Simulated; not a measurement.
# F8Ba2Cu2, BLYP: a self-consistent calculation at fixed positions

Program: an electronic-structure code (development build), plane waves with its own PAW datasets. The cell is a slab in vacuum. It was generated, and needn't be a real material.

## Input

Lengths are in Å, energies in eV and positions fractional. Keys for the starting density, mixing and convergence are left out.

```yaml
crystal:
  lattice:
    - [6.94819, 0.0, 0.0]
    - [-1.429266, 7.105302, 0.0]
    - [0.0, 0.0, 11.528403]
  atoms:
    - { symbol: F, position: [0.808909, 0.183619, 0.11756] }
    - { symbol: F, position: [0.440207, 0.861758, 0.024123] }
    - { symbol: F, position: [0.416705, 0.125065, 0.190765] }
    - { symbol: F, position: [0.084407, 0.982837, 0.053782] }
    - { symbol: F, position: [0.539799, 0.464736, 0.162128] }
    - { symbol: F, position: [0.095177, 0.676857, 0.148597] }
    - { symbol: F, position: [0.21282, 0.36828, 0.022206] }
    - { symbol: F, position: [0.398345, 0.778522, 0.264946] }
    - { symbol: Ba, position: [0.75815, 0.796779, 0.19547] }
    - { symbol: Ba, position: [0.158333, 0.370708, 0.254918] }
    - { symbol: Cu, position: [0.631177, 0.311379, 0.267834] }
    - { symbol: Cu, position: [0.255387, 0.874876, 0.173438] }
kpoints:
  mp_grid: { grid: [3, 3, 1], shift: [0.5, 0.0, 0.0] }
magnetization:
  spin_polarized: false
scf:
  occupations: { method: fermi_dirac }
  lower_state_search: "off"
hamiltonian:
  pseudopotentials: { kind: paw }
  xc: blyp
basis:
  ecutwfc: 420
```

## Result

- Free energy: -31691.8752 eV per cell, -2640.9896 eV per atom (its zero depends on the PAW datasets)
- Energy extrapolated to zero smearing: -31691.7069 eV per cell
- Valence electrons: 114
- k-points at the start of the run: 5
- Spin: not polarised

Electrons near each atom are the smooth valence density's integral over a sphere (radii in Å: F 0.96, Ba 1.40, Cu 1.40). The spheres may overlap, only waves up to 11 Å⁻¹ are summed, and the values aren't ionic charges.

| Atom | Electrons |
|---|---|
| F 1 | 6.56 |
| F 2 | 6.56 |
| F 3 | 6.67 |
| F 4 | 6.56 |
| F 5 | 6.67 |
| F 6 | 6.80 |
| F 7 | 6.49 |
| F 8 | 6.79 |
| Ba 9 | 7.29 |
| Ba 10 | 7.27 |
| Cu 11 | 18.53 |
| Cu 12 | 20.16 |

Long-wave Fourier components of the smooth valence density, as the integral over the cell of the density times exp(-iG·r), in electrons:

| h k l | d, Å | Re | Im |
|---|---|---|---|
| 0 0 1 | 11.528 | 45.1 | -85.7 |
| 0 1 0 | 7.105 | 8.47 | -1.14 |
| 1 0 0 | 6.812 | -17.1 | -19.3 |
| 0 1 1 | 6.049 | 9.73 | 3.47 |
| 0 1 -1 | 6.049 | 13.9 | 9.58 |
| 1 0 1 | 5.864 | -6.68 | 0.56 |
| 1 0 -1 | 5.864 | 10.7 | -33.8 |
| 0 0 2 | 5.764 | -36.8 | -44.5 |
| 1 -1 0 | 5.487 | -19.8 | -17.7 |
| 1 -1 1 | 4.955 | -25.2 | 17.4 |
| 1 -1 -1 | 4.955 | 17.4 | -19.5 |
| 1 1 0 | 4.494 | 24.2 | -6.44 |
| 0 1 2 | 4.476 | 17.6 | -9.03 |
| 0 1 -2 | 4.476 | -5.00 | 17.8 |

This state isn't known to be the ground state.
